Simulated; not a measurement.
# K4HgP2, PBE: a self-consistent calculation at fixed positions

Program: an electronic-structure code (development build), plane waves with its own PAW datasets. The cell is strained, with displaced atoms. It was generated, and needn't be a real material.

## Input

Lengths are in Å, energies in eV and positions fractional. Keys for the starting density, mixing and convergence are left out.

```yaml
crystal:
  lattice:
    - [2.916085, 4.793118, 0.076803]
    - [-2.919132, 4.794877, -0.099608]
    - [0.280745, -3.216872, 9.358961]
  atoms:
    - { symbol: K, position: [0.383233, 0.389896, 0.16504] }
    - { symbol: K, position: [0.601081, 0.586476, 0.83118] }
    - { symbol: Hg, position: [0.000595, 0.023155, 0.006484] }
    - { symbol: P, position: [0.108453, 0.09367, 0.268933] }
    - { symbol: P, position: [0.91698, 0.899184, 0.724515] }
    - { symbol: K, position: [0.209679, 0.213668, 0.616392] }
    - { symbol: K, position: [0.79769, 0.799576, 0.380612] }
kpoints:
  mp_grid: { grid: [4, 4, 2], shift: [0.5, 0.5, 0.0] }
magnetization:
  spin_polarized: false
scf:
  occupations: { method: fermi_dirac, width: 0.1332 }
  lower_state_search: "off"
hamiltonian:
  pseudopotentials: { kind: paw }
  xc: pbe
basis:
  ecutwfc: 420
```

## Result

- Free energy: -21478.4422 eV per cell, -3068.3489 eV per atom (its zero depends on the PAW datasets)
- Energy extrapolated to zero smearing: -21478.4368 eV per cell
- Valence electrons: 66
- k-points at the start of the run: 16
- Spin: not polarised

Electrons near each atom are the smooth valence density's integral over a sphere (radii in Å: K 1.40, Hg 1.40, P 1.39). The spheres may overlap, only waves up to 11 Å⁻¹ are summed, and the values aren't ionic charges.

| Atom | Electrons |
|---|---|
| K 1 | 7.84 |
| K 2 | 7.83 |
| Hg 3 | 18.62 |
| P 4 | 4.33 |
| P 5 | 4.24 |
| K 6 | 7.84 |
| K 7 | 7.83 |

Long-wave Fourier components of the smooth valence density, as its integral over the cell times exp(-iG·r), in electrons:

| h k l | d, Å | Re | Im |
|---|---|---|---|
| 0 0 1 | 9.339 | 13.6 | -0.79 |
| 1 0 0 | 4.944 | 15.8 | -1.16 |
| 0 1 0 | 4.859 | 14.8 | -3.24 |
| 0 1 -1 | 4.774 | 9.34 | -1.04 |
| 1 1 -1 | 4.729 | 16.8 | -3.61 |
| 0 0 2 | 4.669 | 3.47 | -1.75 |
| 1 0 -1 | 4.620 | 9.99 | 0.73 |
| 1 1 0 | 4.529 | 10.4 | -1.36 |
| 1 0 1 | 4.155 | 4.98 | -1.24 |
| 1 1 -2 | 3.965 | 5.05 | -2.31 |
| 0 1 1 | 3.960 | 5.16 | -4.09 |
| 0 1 -2 | 3.826 | 32.3 | -1.02 |
| 1 0 -2 | 3.635 | 31.9 | 1.49 |
| 1 1 1 | 3.634 | 31.8 | -1.64 |

This state isn't known to be the ground state.
